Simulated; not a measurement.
# Pd5I2Al, r2SCAN: a self-consistent calculation at fixed positions

Program: an electronic-structure code (development build), plane waves with its own PAW datasets. The cell is strained, with displaced atoms. It was generated, and needn't be a real material.

## Input

Lengths are in Å, energies in eV and positions fractional. Keys for the starting density, mixing and convergence are left out.

```yaml
crystal:
  lattice:
    - [-0.00683, 4.214398, -0.014197]
    - [4.170429, -0.00683, -0.003612]
    - [2.090518, 2.138049, -10.128994]
  atoms:
    - { symbol: Pd, position: [0.937798, 0.986958, 0.020977] }
    - { symbol: I, position: [0.101754, 0.159177, 0.618236] }
    - { symbol: I, position: [0.775457, 0.833332, 0.379723] }
    - { symbol: Pd, position: [0.493148, 0.015538, 0.828737] }
    - { symbol: Pd, position: [0.133907, 0.64668, 0.822679] }
    - { symbol: Pd, position: [0.349906, 0.90987, 0.214175] }
    - { symbol: Pd, position: [0.900169, 0.425096, 0.170144] }
    - { symbol: Al, position: [0.532838, 0.531713, 0.000857] }
kpoints:
  mp_grid: { grid: [5, 5, 2], shift: [0.5, 0.0, 0.0] }
magnetization:
  spin_polarized: false
scf:
  occupations: { method: fermi_dirac, width: 0.0939 }
  lower_state_search: "off"
hamiltonian:
  pseudopotentials: { kind: paw }
  xc: r2scan
basis:
  ecutwfc: 500
```

## Result

- Free energy: -50525.6192 eV per cell, -6315.7024 eV per atom (its zero depends on the PAW datasets)
- Energy extrapolated to zero smearing: -50525.5426 eV per cell
- Valence electrons: 127
- k-points at the start of the run: 26
- Spin: not polarised

Electrons near each atom are the smooth valence density's integral over a sphere (radii in Å: Pd 1.40, I 1.40, Al 1.40). The spheres may overlap, only waves up to 11 Å⁻¹ are summed, and the values aren't ionic charges.

| Atom | Electrons |
|---|---|
| Pd 1 | 17.34 |
| I 2 | 15.05 |
| I 3 | 15.06 |
| Pd 4 | 17.51 |
| Pd 5 | 17.50 |
| Pd 6 | 17.21 |
| Pd 7 | 17.30 |
| Al 8 | 2.03 |

Long-wave Fourier components of the smooth valence density, as its integral over the cell times exp(-iG·r), in electrons:

| h k l | d, Å | Re | Im |
|---|---|---|---|
| 0 0 1 | 10.120 | 24.1 | -3.70 |
| 0 0 2 | 5.060 | -21.2 | 1.28 |
| 1 0 1 | 4.131 | 24.4 | -3.55 |
| 1 0 0 | 4.120 | 22.4 | -3.77 |
| 0 1 1 | 4.086 | 10.3 | 6.83 |
| 0 1 0 | 4.083 | 30.7 | 12.7 |
| 1 0 2 | 3.585 | 8.16 | -3.37 |
| 1 0 -1 | 3.563 | -14.6 | 0.76 |
| 0 1 2 | 3.550 | -21.7 | -1.99 |
| 0 1 -1 | 3.545 | -3.85 | 1.52 |
| 0 0 3 | 3.373 | -19.3 | 2.58 |
| 1 -1 0 | 2.969 | -15.1 | 1.98 |
| 1 1 1 | 2.959 | -9.79 | 6.12 |
| 1 0 3 | 2.929 | 33.1 | 10.5 |

This state isn't known to be the ground state.
